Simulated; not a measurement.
# K2FeCl6Na, r2SCAN: a self-consistent calculation at fixed positions

Program: an electronic-structure code (development build), plane waves with its own PAW datasets. The cell is a known structure type with other elements put in, at an estimated volume. It was generated, and needn't be a real material.

## Input

Lengths are in Å, energies in eV and positions fractional. Keys for the starting density, mixing and convergence are left out.

```yaml
crystal:
  lattice:
    - [0.0, 5.139206, 5.139206]
    - [5.139206, 0.0, 5.139206]
    - [5.139206, 5.139206, 0.0]
  atoms:
    - { symbol: K, position: [0.75, 0.75, 0.75] }
    - { symbol: K, position: [0.25, 0.25, 0.25] }
    - { symbol: Fe, position: [0.0, 0.0, 0.0], spin: 4.0 }
    - { symbol: Cl, position: [0.7696, 0.7696, 0.2304] }
    - { symbol: Cl, position: [0.2304, 0.2304, 0.7696] }
    - { symbol: Cl, position: [0.2304, 0.7696, 0.7696] }
    - { symbol: Cl, position: [0.7696, 0.2304, 0.2304] }
    - { symbol: Cl, position: [0.7696, 0.2304, 0.7696] }
    - { symbol: Cl, position: [0.2304, 0.7696, 0.2304] }
    - { symbol: Na, position: [0.5, 0.5, 0.5] }
kpoints:
  mp_grid: { grid: [3, 3, 3], shift: [0.0, 0.0, 0.0] }
magnetization:
  spin_polarized: true
  magnetic_field: -226.08
scf:
  occupations: { method: tetrahedron }
hamiltonian:
  pseudopotentials: { kind: paw }
  xc: r2scan
basis:
  ecutwfc: 500
```

## Result

- Free energy: -15578.2640 eV per cell, -1557.8264 eV per atom (its zero depends on the PAW datasets)
- Valence electrons: 85
- k-points at the start of the run: 4
- Spin: collinear
- Total spin moment of the cell: about -5.0 μB

Electrons near each atom are the smooth valence density's integral over a sphere (radii in Å: K 1.40, Fe 1.40, Cl 1.28, Na 1.40). The spheres may overlap, only waves up to 11 Å⁻¹ are summed, and the values aren't ionic charges. The spin moments are the program's own, from other spheres that don't overlap.

| Atom | Electrons | Spin moment, μB |
|---|---|---|
| K 1 | 7.77 | 0.00 |
| K 2 | 7.77 | 0.00 |
| Fe 3 | 15.20 | -3.99 |
| Cl 4 | 6.25 | -0.11 |
| Cl 5 | 6.25 | -0.11 |
| Cl 6 | 6.25 | -0.11 |
| Cl 7 | 6.25 | -0.11 |
| Cl 8 | 6.25 | -0.11 |
| Cl 9 | 6.25 | -0.11 |
| Na 10 | 8.24 | -0.01 |

Long-wave Fourier components of the smooth valence density, as its integral over the cell times exp(-iG·r), in electrons:

| h k l | d, Å | Re | Im |
|---|---|---|---|
| 0 0 1 | 5.934 | 10.6 | 0.00 |
| 0 1 0 | 5.934 | 10.6 | 0.00 |
| 1 0 0 | 5.934 | 10.6 | 0.00 |
| 1 1 1 | 5.934 | 10.6 | 0.00 |
| 0 1 1 | 5.139 | 19.1 | 0.00 |
| 1 0 1 | 5.139 | 19.1 | 0.00 |
| 1 1 0 | 5.139 | 19.1 | 0.00 |
| 0 1 -1 | 3.634 | 22.5 | 0.00 |
| 1 0 -1 | 3.634 | 22.5 | 0.00 |
| 1 1 2 | 3.634 | 22.5 | 0.00 |
| 1 2 1 | 3.634 | 22.5 | 0.00 |
| 1 -1 0 | 3.634 | 22.5 | 0.00 |
| 2 1 1 | 3.634 | 22.5 | 0.00 |
| 0 1 2 | 3.099 | 3.73 | 0.00 |

This state isn't known to be the ground state.
